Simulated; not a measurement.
# H2Ru3La, PBE: a self-consistent calculation at fixed positions

Program: an electronic-structure code (development build), plane waves with its own PAW datasets. The cell is a known structure type with other elements put in, at an estimated volume. It was generated, and needn't be a real material.

## Input

Lengths are in Å, energies in eV and positions fractional. Keys for the starting density, mixing and convergence are left out.

```yaml
crystal:
  lattice:
    - [2.766303, 4.791375, 0.0]
    - [-2.766303, 4.791375, 0.0]
    - [0.0, 0.0, 2.967174]
  atoms:
    - { symbol: H, position: [0.3333, 0.3334, 0.0] }
    - { symbol: H, position: [0.6666, 0.6667, 0.0] }
    - { symbol: Ru, position: [0.5, 0.5, 0.5] }
    - { symbol: Ru, position: [0.5, 0.0, 0.5] }
    - { symbol: Ru, position: [0.0, 0.5, 0.5] }
    - { symbol: La, position: [0.0, 0.0, 0.0] }
kpoints:
  mp_grid: { grid: [4, 4, 6], shift: [0.0, 0.0, 0.5] }
magnetization:
  spin_polarized: false
scf:
  occupations: { method: gaussian, width: 0.0148 }
  lower_state_search: "off"
hamiltonian:
  pseudopotentials: { kind: paw }
  xc: pbe
basis:
  ecutwfc: 420
```

## Result

- Free energy: -23916.0012 eV per cell, -3986.0002 eV per atom (its zero depends on the PAW datasets)
- Energy extrapolated to zero smearing: -23916.0008 eV per cell
- Valence electrons: 61
- k-points at the start of the run: 21
- Spin: not polarised

Electrons near each atom are the smooth valence density's integral over a sphere (radii in Å: H 0.66, Ru 1.40, La 1.40). The spheres may overlap, only waves up to 11 Å⁻¹ are summed, and the values aren't ionic charges.

| Atom | Electrons |
|---|---|
| H 1 | 0.58 |
| H 2 | 0.58 |
| Ru 3 | 15.10 |
| Ru 4 | 15.10 |
| Ru 5 | 15.10 |
| La 6 | 8.48 |

Long-wave Fourier components of the smooth valence density, as its integral over the cell times exp(-iG·r), in electrons:

| h k l | d, Å | Re | Im |
|---|---|---|---|
| 0 1 0 | 4.791 | -6.62 | 0.00 |
| 1 0 0 | 4.791 | -6.62 | 0.00 |
| 1 1 0 | 4.791 | -6.62 | 0.00 |
| 0 0 1 | 2.967 | -23.6 | 0.00 |
| 1 -1 0 | 2.766 | -4.45 | 0.00 |
| 1 2 0 | 2.766 | -4.45 | 0.00 |
| 2 1 0 | 2.766 | -4.45 | 0.00 |
| 0 1 1 | 2.523 | 10.3 | 0.00 |
| 0 1 -1 | 2.523 | 10.3 | 0.00 |
| 1 0 1 | 2.523 | 10.3 | 0.00 |
| 1 0 -1 | 2.523 | 10.3 | 0.00 |
| 1 1 1 | 2.523 | 10.3 | 0.00 |
| 1 1 -1 | 2.523 | 10.3 | 0.00 |
| 0 2 0 | 2.396 | 24.5 | 0.00 |

This state isn't known to be the ground state.
